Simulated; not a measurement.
# Sb2Cd2Br2S4In, a composed functional: a self-consistent calculation at fixed positions

Program: an electronic-structure code (development build), plane waves with its own PAW datasets. The cell is a crystal's, with a point defect. It was generated, and needn't be a real material.

## Input

Lengths are in Å, energies in eV and positions fractional. Keys for the starting density, mixing and convergence are left out.

```yaml
crystal:
  lattice:
    - [0.054698, 4.150186, 0.015561]
    - [6.648612, -1.98508, -0.10454]
    - [0.337614, -0.035631, -10.196617]
  atoms:
    - { symbol: Sb, position: [0.264753, 0.570937, 0.307348] }
    - { symbol: Sb, position: [0.712655, 0.428307, 0.685672] }
    - { symbol: Cd, position: [0.00207, 0.997415, 0.001414] }
    - { symbol: Cd, position: [0.990158, 0.993631, 0.500784] }
    - { symbol: Br, position: [0.375956, 0.721732, 0.921979] }
    - { symbol: Br, position: [0.631679, 0.26447, 0.077843] }
    - { symbol: S, position: [0.364896, 0.70219, 0.552596] }
    - { symbol: S, position: [0.651213, 0.296364, 0.448485] }
    - { symbol: S, position: [0.9026, 0.830943, 0.260777] }
    - { symbol: S, position: [0.068099, 0.171635, 0.74102] }
    - { symbol: In, position: [0.508695, 0.039653, 0.300483] }
kpoints:
  mp_grid: { grid: [5, 3, 2], shift: [0.0, 0.5, 0.0] }
magnetization:
  spin_polarized: false
scf:
  occupations: { method: cold, width: 0.0134 }
  lower_state_search: "off"
hamiltonian:
  pseudopotentials: { kind: paw }
  xc: { exchange: r2scan, correlation: pbe }
total_charge: 1
basis:
  ecutwfc: 500
```

## Result

- Free energy: -44363.9321 eV per cell, -4033.0847 eV per atom (its zero depends on the PAW datasets)
- Energy extrapolated to zero smearing: -44363.9321 eV per cell
- Valence electrons: 120
- k-points at the start of the run: 16
- Spin: not polarised

Electrons near each atom are the smooth valence density's integral over a sphere (radii in Å: Sb 1.40, Cd 1.40, Br 1.40, S 1.32, In 1.40). The spheres may overlap, only waves up to 11 Å⁻¹ are summed, and the values aren't ionic charges.

| Atom | Electrons |
|---|---|
| Sb 1 | 12.78 |
| Sb 2 | 12.69 |
| Cd 3 | 18.40 |
| Cd 4 | 18.53 |
| Br 5 | 6.02 |
| Br 6 | 6.09 |
| S 7 | 5.17 |
| S 8 | 5.38 |
| S 9 | 5.40 |
| S 10 | 5.19 |
| In 11 | 11.65 |

Long-wave Fourier components of the smooth valence density, as its integral over the cell times exp(-iG·r), in electrons:

| h k l | d, Å | Re | Im |
|---|---|---|---|
| 0 0 1 | 10.190 | -14.1 | -11.8 |
| 0 1 0 | 6.667 | 24.0 | -1.79 |
| 0 1 1 | 5.705 | 13.8 | -9.40 |
| 0 1 -1 | 5.461 | -1.64 | 10.5 |
| 0 0 2 | 5.095 | 12.5 | 5.11 |
| 0 1 2 | 4.145 | 23.5 | 7.84 |
| 1 0 0 | 3.992 | 14.4 | 1.85 |
| 0 1 -2 | 3.958 | 40.1 | -2.76 |
| 1 -1 0 | 3.932 | 13.0 | -0.90 |
| 1 0 1 | 3.725 | -7.34 | 5.46 |
| 1 0 -1 | 3.709 | 13.2 | -8.98 |
| 1 -1 -1 | 3.695 | -4.21 | -8.97 |
| 1 -1 1 | 3.642 | 11.9 | 9.69 |
| 0 0 3 | 3.397 | 22.6 | 5.72 |

This state isn't known to be the ground state.
